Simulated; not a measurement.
# Al4O2F2W2, PBEsol: a self-consistent calculation at fixed positions

Program: an electronic-structure code (development build), plane waves with its own PAW datasets. The cell is a known structure type with other elements put in, at an estimated volume. It was generated, and needn't be a real material.

## Input

Lengths are in Å, energies in eV and positions fractional. Keys for the starting density, mixing and convergence are left out.

```yaml
crystal:
  lattice:
    - [-4.84992416, 0.0, 0.0]
    - [0.0, -4.84992416, 0.0]
    - [0.0, 2.42496208, 5.31618242]
  atoms:
    - { symbol: Al, position: [0.7806, 0.89638, 0.29276] }
    - { symbol: Al, position: [0.2194, 0.39638, 0.29276] }
    - { symbol: Al, position: [0.7806, 0.60362, 0.70724] }
    - { symbol: Al, position: [0.2194, 0.10362, 0.70724] }
    - { symbol: O, position: [0.0, 0.25, 0.5] }
    - { symbol: O, position: [0.0, 0.75, 0.5] }
    - { symbol: F, position: [0.5, 0.25, 0.5] }
    - { symbol: F, position: [0.5, 0.75, 0.5] }
    - { symbol: W, position: [0.7803, 0.25, 0.0] }
    - { symbol: W, position: [0.2197, 0.75, 0.0] }
kpoints:
  mp_grid: { grid: [4, 4, 4], shift: [0.0, 0.0, 0.5] }
magnetization:
  spin_polarized: false
scf:
  occupations: { method: fermi_dirac, width: 0.0429 }
  lower_state_search: "off"
hamiltonian:
  pseudopotentials: { kind: paw }
  xc: pbesol
basis:
  ecutwfc: 420
```

## Result

- Free energy: -25330.8935 eV per cell, -2533.0894 eV per atom (its zero depends on the PAW datasets)
- Energy extrapolated to zero smearing: -25330.8574 eV per cell
- Valence electrons: 66
- k-points at the start of the run: 18
- Spin: not polarised

Electrons near each atom are the smooth valence density's integral over a sphere (radii in Å: Al 1.40, O 0.95, F 0.96, W 1.40). The spheres may overlap, only waves up to 11 Å⁻¹ are summed, and the values aren't ionic charges.

| Atom | Electrons |
|---|---|
| Al 1 | 2.66 |
| Al 2 | 2.66 |
| Al 3 | 2.66 |
| Al 4 | 2.66 |
| O 5 | 5.82 |
| O 6 | 5.82 |
| F 7 | 6.75 |
| F 8 | 6.75 |
| W 9 | 12.27 |
| W 10 | 12.27 |

Long-wave Fourier components of the smooth valence density, as its integral over the cell times exp(-iG·r), in electrons:

| h k l | d, Å | Re | Im |
|---|---|---|---|
| 0 0 1 | 5.316 | -2.87 | 0.00 |
| 1 0 0 | 4.850 | 3.57 | 0.00 |
| 1 0 1 | 3.583 | 5.02 | 0.00 |
| 1 0 -1 | 3.583 | 5.02 | 0.00 |
| 1 1 0 | 3.264 | 14.0 | 0.00 |
| 1 -1 0 | 3.264 | -14.0 | 0.00 |
| 1 1 -1 | 3.264 | 14.0 | 0.00 |
| 1 -1 1 | 3.264 | -14.0 | 0.00 |
| 0 0 2 | 2.658 | 30.1 | 0.00 |
| 1 1 1 | 2.465 | 11.3 | 0.00 |
| 1 1 -2 | 2.465 | 11.3 | 0.00 |
| 1 -1 2 | 2.465 | -11.3 | 0.00 |
| 1 -1 -1 | 2.465 | -11.3 | 0.00 |
| 0 2 -1 | 2.425 | 6.02 | 0.00 |

This state isn't known to be the ground state.
